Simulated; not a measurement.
# Au2Se6BiCs, a composed functional: a self-consistent calculation at fixed positions

Program: an electronic-structure code (development build), plane waves with its own PAW datasets. The cell is a crystal's, with a point defect. It was generated, and needn't be a real material.

## Input

Lengths are in Å, energies in eV and positions fractional. Keys for the starting density, mixing and convergence are left out.

```yaml
crystal:
  lattice:
    - [6.147857, -0.074642, -0.021655]
    - [3.153308, -6.647348, -0.008174]
    - [2.761564, -0.030515, -6.882018]
  atoms:
    - { symbol: Au, position: [0.558292, 0.84991, 0.750992] }
    - { symbol: Au, position: [0.429688, 0.16142, 0.258708] }
    - { symbol: Se, position: [0.18327, 0.621302, 0.758087] }
    - { symbol: Se, position: [0.803123, 0.394077, 0.241577] }
    - { symbol: Se, position: [0.82293, 0.811859, 0.941212] }
    - { symbol: Se, position: [0.368702, 0.822446, 0.552648] }
    - { symbol: Se, position: [0.200931, 0.177215, 0.051515] }
    - { symbol: Se, position: [0.632025, 0.17668, 0.446214] }
    - { symbol: Bi, position: [0.154724, 0.709941, 0.254811] }
    - { symbol: Cs, position: [0.870121, 0.299888, 0.739468] }
kpoints:
  mp_grid: { grid: [4, 3, 3], shift: [0.0, 0.5, 0.0] }
magnetization:
  spin_polarized: false
scf:
  occupations: { method: fermi_dirac, width: 0.1218 }
  lower_state_search: "off"
hamiltonian:
  pseudopotentials: { kind: paw }
  xc: { exchange: r2scan, correlation: pbe }
total_charge: 1
basis:
  ecutwfc: 500
```

## Result

- Free energy: -77291.9148 eV per cell, -7729.1915 eV per atom (its zero depends on the PAW datasets)
- Energy extrapolated to zero smearing: -77291.8201 eV per cell
- Valence electrons: 157
- k-points at the start of the run: 19
- Spin: not polarised

Electrons near each atom are the smooth valence density's integral over a sphere (radii in Å: Au 1.40, Se 1.40, Bi 1.40, Cs 1.40). The spheres may overlap, only waves up to 11 Å⁻¹ are summed, and the values aren't ionic charges.

| Atom | Electrons |
|---|---|
| Au 1 | 17.98 |
| Au 2 | 18.04 |
| Se 3 | 15.34 |
| Se 4 | 15.05 |
| Se 5 | 15.36 |
| Se 6 | 15.27 |
| Se 7 | 15.13 |
| Se 8 | 15.26 |
| Bi 9 | 12.41 |
| Cs 10 | 6.70 |

Long-wave Fourier components of the smooth valence density, as its integral over the cell times exp(-iG·r), in electrons:

| h k l | d, Å | Re | Im |
|---|---|---|---|
| 0 0 1 | 6.872 | -0.31 | -5.18 |
| 0 1 0 | 6.609 | 16.6 | 6.53 |
| 1 1 0 | 5.275 | -16.4 | 4.07 |
| 1 0 0 | 5.189 | -17.0 | -6.58 |
| 1 1 1 | 5.134 | -19.7 | -4.59 |
| 1 0 1 | 5.057 | 25.2 | -1.39 |
| 0 1 -1 | 4.766 | 41.3 | -1.75 |
| 0 1 1 | 4.761 | -45.5 | 3.65 |
| 1 1 -1 | 3.621 | -27.0 | 4.22 |
| 1 0 -1 | 3.591 | 24.8 | 0.68 |
| 1 2 0 | 3.524 | -31.3 | 4.70 |
| 1 1 2 | 3.486 | -27.6 | -4.67 |
| 1 2 1 | 3.480 | 2.32 | 1.42 |
| 1 0 2 | 3.462 | -18.8 | 3.76 |

This state isn't known to be the ground state.
